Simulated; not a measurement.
# Rb2Sb2O4, r2SCAN: a self-consistent calculation at fixed positions

Program: an electronic-structure code (development build), plane waves with its own PAW datasets. The cell is a known structure type with other elements put in, at an estimated volume. It was generated, and needn't be a real material.

## Input

Lengths are in Å, energies in eV and positions fractional. Keys for the starting density, mixing and convergence are left out.

```yaml
crystal:
  lattice:
    - [3.960038, 4.776308, 0.0]
    - [3.960038, -4.776308, 0.0]
    - [2.880457, 0.0, -4.627648]
  atoms:
    - { symbol: Rb, position: [0.64782, 0.35218, 0.75] }
    - { symbol: Rb, position: [0.35218, 0.64782, 0.25] }
    - { symbol: Sb, position: [0.08025, 0.91975, 0.75] }
    - { symbol: Sb, position: [0.91975, 0.08025, 0.25] }
    - { symbol: O, position: [0.7868, 0.8742, 0.7015] }
    - { symbol: O, position: [0.1258, 0.2132, 0.7985] }
    - { symbol: O, position: [0.2132, 0.1258, 0.2985] }
    - { symbol: O, position: [0.8742, 0.7868, 0.2015] }
kpoints:
  mp_grid: { grid: [4, 4, 4], shift: [0.5, 0.5, 0.5] }
magnetization:
  spin_polarized: false
scf:
  occupations: { method: fermi_dirac }
  lower_state_search: "off"
hamiltonian:
  pseudopotentials: { kind: paw }
  xc: r2scan
basis:
  ecutwfc: 500
```

## Result

- Free energy: -21830.9527 eV per cell, -2728.8691 eV per atom (its zero depends on the PAW datasets)
- Energy extrapolated to zero smearing: -21830.9527 eV per cell
- Valence electrons: 72
- k-points at the start of the run: 20
- Spin: not polarised

Electrons near each atom are the smooth valence density's integral over a sphere (radii in Å: Rb 1.40, Sb 1.40, O 0.95). The spheres may overlap, only waves up to 11 Å⁻¹ are summed, and the values aren't ionic charges.

| Atom | Electrons |
|---|---|
| Rb 1 | 7.46 |
| Rb 2 | 7.46 |
| Sb 3 | 13.67 |
| Sb 4 | 13.67 |
| O 5 | 5.78 |
| O 6 | 5.78 |
| O 7 | 5.78 |
| O 8 | 5.78 |

Long-wave Fourier components of the smooth valence density, as the integral over the cell of the density times exp(-iG·r), in electrons:

| h k l | d, Å | Re | Im |
|---|---|---|---|
| 0 1 0 | 5.498 | 23.8 | 0.00 |
| 1 0 0 | 5.498 | 23.8 | 0.00 |
| 1 -1 0 | 4.776 | 27.3 | 0.00 |
| 0 1 1 | 4.672 | -0.11 | 0.00 |
| 1 0 1 | 4.672 | 0.11 | 0.00 |
| 1 1 0 | 3.362 | 18.3 | 0.00 |
| 1 -1 1 | 3.324 | 15.5 | 0.00 |
| 1 -1 -1 | 3.324 | -15.5 | 0.00 |
| 0 2 1 | 3.001 | -30.4 | 0.00 |
| 2 0 1 | 3.001 | 30.4 | 0.00 |
| 0 1 -1 | 2.965 | -1.44 | 0.00 |
| 1 0 -1 | 2.965 | 1.44 | 0.00 |
| 1 -2 0 | 2.878 | 13.8 | 0.00 |
| 2 -1 0 | 2.878 | 13.8 | 0.00 |

This state isn't known to be the ground state.
